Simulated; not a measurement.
# C4O8, BLYP: a self-consistent calculation at fixed positions

Program: an electronic-structure code (development build), plane waves with its own PAW datasets. The cell is strained, with displaced atoms. It was generated, and needn't be a real material.

## Input

Lengths are in Å, energies in eV and positions fractional. Keys for the starting density, mixing and convergence are left out.

```yaml
crystal:
  lattice:
    - [5.58445046, -0.03613607, 0.02397892]
    - [-0.03613607, 5.62704706, 0.01900377]
    - [0.02397892, 0.01900377, 5.65111417]
  atoms:
    - { symbol: C, position: [0.97919755, 0.99212752, 0.99320587] }
    - { symbol: C, position: [0.49201263, 0.00836329, 0.50810995] }
    - { symbol: C, position: [0.47391805, 0.50963917, 0.01011835] }
    - { symbol: C, position: [0.01748852, 0.52006147, 0.51379391] }
    - { symbol: O, position: [0.10705464, 0.11336936, 0.13179904] }
    - { symbol: O, position: [0.40989038, 0.90230399, 0.60406956] }
    - { symbol: O, position: [0.5969837, 0.39964068, 0.89015594] }
    - { symbol: O, position: [0.87307457, 0.60243554, 0.38961995] }
    - { symbol: O, position: [0.89850482, 0.88643864, 0.91953475] }
    - { symbol: O, position: [0.60377644, 0.12359775, 0.40657353] }
    - { symbol: O, position: [0.41933829, 0.60796109, 0.09902091] }
    - { symbol: O, position: [0.1065924, 0.38544161, 0.61216674] }
kpoints:
  mp_grid: { grid: [3, 3, 3], shift: [0.0, 0.0, 0.5] }
magnetization:
  spin_polarized: false
scf:
  occupations: { method: cold, width: 0.0387 }
  lower_state_search: "off"
hamiltonian:
  pseudopotentials: { kind: paw }
  xc: blyp
basis:
  ecutwfc: 420
```

## Result

- Free energy: -5524.3487 eV per cell, -460.3624 eV per atom (its zero depends on the PAW datasets)
- Energy extrapolated to zero smearing: -5524.3487 eV per cell
- Valence electrons: 64
- k-points at the start of the run: 14
- Spin: not polarised

Electrons near each atom are the smooth valence density's integral over a sphere (radii in Å: C 1.06, O 0.95). The spheres may overlap, only waves up to 11 Å⁻¹ are summed, and the values aren't ionic charges.

| Atom | Electrons |
|---|---|
| C 1 | 7.41 |
| C 2 | 8.13 |
| C 3 | 8.24 |
| C 4 | 6.51 |
| O 5 | 5.88 |
| O 6 | 6.60 |
| O 7 | 6.11 |
| O 8 | 6.00 |
| O 9 | 6.72 |
| O 10 | 6.29 |
| O 11 | 6.86 |
| O 12 | 6.20 |

Long-wave Fourier components of the smooth valence density, as its integral over the cell times exp(-iG·r), in electrons:

| h k l | d, Å | Re | Im |
|---|---|---|---|
| 0 0 1 | 5.651 | -0.11 | -0.50 |
| 0 1 0 | 5.627 | -0.51 | -0.54 |
| 1 0 0 | 5.584 | -1.59 | 0.75 |
| 0 1 1 | 4.001 | -0.79 | 1.09 |
| 1 -1 0 | 3.989 | 1.96 | -0.46 |
| 1 0 1 | 3.989 | 1.12 | -0.74 |
| 0 1 -1 | 3.974 | -0.86 | 2.41 |
| 1 0 -1 | 3.955 | -0.11 | 1.11 |
| 1 1 0 | 3.938 | -0.47 | -0.29 |
| 1 -1 1 | 3.261 | 26.7 | -0.78 |
| 1 -1 -1 | 3.257 | 28.0 | 3.08 |
| 1 1 1 | 3.247 | 25.3 | -0.42 |
| 1 1 -1 | 3.215 | 27.6 | 1.62 |
| 0 0 2 | 2.825 | 16.1 | -1.33 |

This state isn't known to be the ground state.
